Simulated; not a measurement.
# As2Fe2S6, a composed functional: a self-consistent calculation at fixed positions

Program: an electronic-structure code (development build), plane waves with its own PAW datasets. The cell is a known structure type with other elements put in, then strained and with its atoms displaced. It was generated, and needn't be a real material.

## Input

Lengths are in Å, energies in eV and positions fractional. Keys for the starting density, mixing and convergence are left out.

```yaml
crystal:
  lattice:
    - [6.045808, -0.073679, 0.108401]
    - [3.086725, -5.210218, -0.033691]
    - [1.922085, -0.135484, -6.514525]
  atoms:
    - { symbol: As, position: [0.064281, 0.009002, 0.837983] }
    - { symbol: As, position: [0.959457, 0.003743, 0.157675] }
    - { symbol: Fe, position: [0.299442, 0.359594, 0.998084] }
    - { symbol: Fe, position: [0.661266, 0.662416, 0.011382] }
    - { symbol: S, position: [0.722043, 0.008862, 0.748158] }
    - { symbol: S, position: [0.26196, 0.980016, 0.260096] }
    - { symbol: S, position: [0.40453, 0.719523, 0.736791] }
    - { symbol: S, position: [0.917072, 0.663292, 0.25027] }
    - { symbol: S, position: [0.602002, 0.334934, 0.229164] }
    - { symbol: S, position: [0.090321, 0.328097, 0.74473] }
kpoints:
  mp_grid: { grid: [4, 4, 3], shift: [0.0, 0.0, 0.5] }
magnetization:
  spin_polarized: false
scf:
  occupations: { method: fermi_dirac }
  lower_state_search: "off"
hamiltonian:
  pseudopotentials: { kind: paw }
  xc: { exchange: r2scan, correlation: pbe }
basis:
  ecutwfc: 500
```

## Result

- Free energy: -24131.3462 eV per cell, -2413.1346 eV per atom (its zero depends on the PAW datasets)
- Energy extrapolated to zero smearing: -24131.3441 eV per cell
- Valence electrons: 98
- k-points at the start of the run: 26
- Spin: not polarised

Electrons near each atom are the smooth valence density's integral over a sphere (radii in Å: As 1.40, Fe 1.40, S 1.32). The spheres may overlap, only waves up to 11 Å⁻¹ are summed, and the values aren't ionic charges.

| Atom | Electrons |
|---|---|
| As 1 | 15.38 |
| As 2 | 15.19 |
| Fe 3 | 15.13 |
| Fe 4 | 15.27 |
| S 5 | 5.25 |
| S 6 | 5.48 |
| S 7 | 5.70 |
| S 8 | 5.38 |
| S 9 | 5.55 |
| S 10 | 5.58 |

Long-wave Fourier components of the smooth valence density, as its integral over the cell times exp(-iG·r), in electrons:

| h k l | d, Å | Re | Im |
|---|---|---|---|
| 0 0 1 | 6.545 | 43.4 | -0.59 |
| 0 1 0 | 5.170 | 10.4 | 0.85 |
| 1 1 0 | 5.109 | 8.96 | -4.92 |
| 1 0 0 | 5.047 | 11.3 | -3.26 |
| 1 1 1 | 4.626 | 5.47 | -3.17 |
| 1 0 1 | 4.485 | 9.24 | -1.91 |
| 0 1 1 | 4.127 | -1.39 | 1.91 |
| 0 1 -1 | 3.990 | -4.50 | -2.09 |
| 1 0 -1 | 3.640 | -7.01 | -1.01 |
| 1 1 -1 | 3.614 | -6.47 | 0.18 |
| 0 0 2 | 3.272 | -2.59 | -2.82 |
| 1 1 2 | 3.134 | -14.1 | 0.37 |
| 1 0 2 | 3.059 | -9.14 | 0.51 |
| 1 2 0 | 2.985 | 42.4 | -3.59 |

This state isn't known to be the ground state.
